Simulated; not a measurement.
# O2Cu2H2, r2SCAN: a self-consistent calculation at fixed positions

Program: an electronic-structure code (development build), plane waves with its own PAW datasets. The cell is a known structure type with other elements put in, at an estimated volume. It was generated, and needn't be a real material.

## Input

Lengths are in Å, energies in eV and positions fractional. Keys for the starting density, mixing and convergence are left out.

```yaml
crystal:
  lattice:
    - [3.088023, 0.0, 0.0]
    - [0.0, 3.082628, 0.0]
    - [1.236963, 0.0, 5.133088]
  atoms:
    - { symbol: O, position: [0.937, 0.25, 0.227] }
    - { symbol: O, position: [0.063, 0.75, 0.773] }
    - { symbol: Cu, position: [0.491, 0.25, 0.829] }
    - { symbol: Cu, position: [0.509, 0.75, 0.171] }
    - { symbol: H, position: [0.668, 0.25, 0.386] }
    - { symbol: H, position: [0.332, 0.75, 0.614] }
kpoints:
  mp_grid: { grid: [6, 6, 4], shift: [0.5, 0.0, 0.5] }
magnetization:
  spin_polarized: false
scf:
  occupations: { method: fermi_dirac }
  lower_state_search: "off"
hamiltonian:
  pseudopotentials: { kind: paw }
  xc: r2scan
basis:
  ecutwfc: 500
```

## Result

- Free energy: -14427.8172 eV per cell, -2404.6362 eV per atom (its zero depends on the PAW datasets)
- Energy extrapolated to zero smearing: -14427.8066 eV per cell
- Valence electrons: 52
- k-points at the start of the run: 48
- Spin: not polarised

Electrons near each atom are the smooth valence density's integral over a sphere (radii in Å: O 0.95, Cu 1.40, H 0.66). The spheres may overlap, only waves up to 11 Å⁻¹ are summed, and the values aren't ionic charges.

| Atom | Electrons |
|---|---|
| O 1 | 5.78 |
| O 2 | 5.78 |
| Cu 3 | 18.63 |
| Cu 4 | 18.63 |
| H 5 | 0.92 |
| H 6 | 0.92 |

Long-wave Fourier components of the smooth valence density, as its integral over the cell times exp(-iG·r), in electrons:

| h k l | d, Å | Re | Im |
|---|---|---|---|
| 0 0 1 | 5.133 | 16.7 | 0.00 |
| 1 0 0 | 3.002 | -21.4 | 0.00 |
| 1 0 1 | 2.905 | -6.86 | 0.00 |
| 0 1 1 | 2.643 | 15.5 | 0.00 |
| 0 1 -1 | 2.643 | -15.5 | 0.00 |
| 0 0 2 | 2.567 | -22.3 | 0.00 |
| 1 0 -1 | 2.361 | -15.7 | 0.00 |
| 1 0 2 | 2.225 | 8.73 | 0.00 |
| 1 1 0 | 2.151 | 1.86 | 0.00 |
| 1 -1 0 | 2.151 | -1.86 | 0.00 |
| 1 1 1 | 2.114 | -27.5 | 0.00 |
| 1 -1 1 | 2.114 | 27.5 | 0.00 |
| 0 1 2 | 1.972 | 18.0 | 0.00 |
| 0 1 -2 | 1.972 | -18.0 | 0.00 |

This state isn't known to be the ground state.
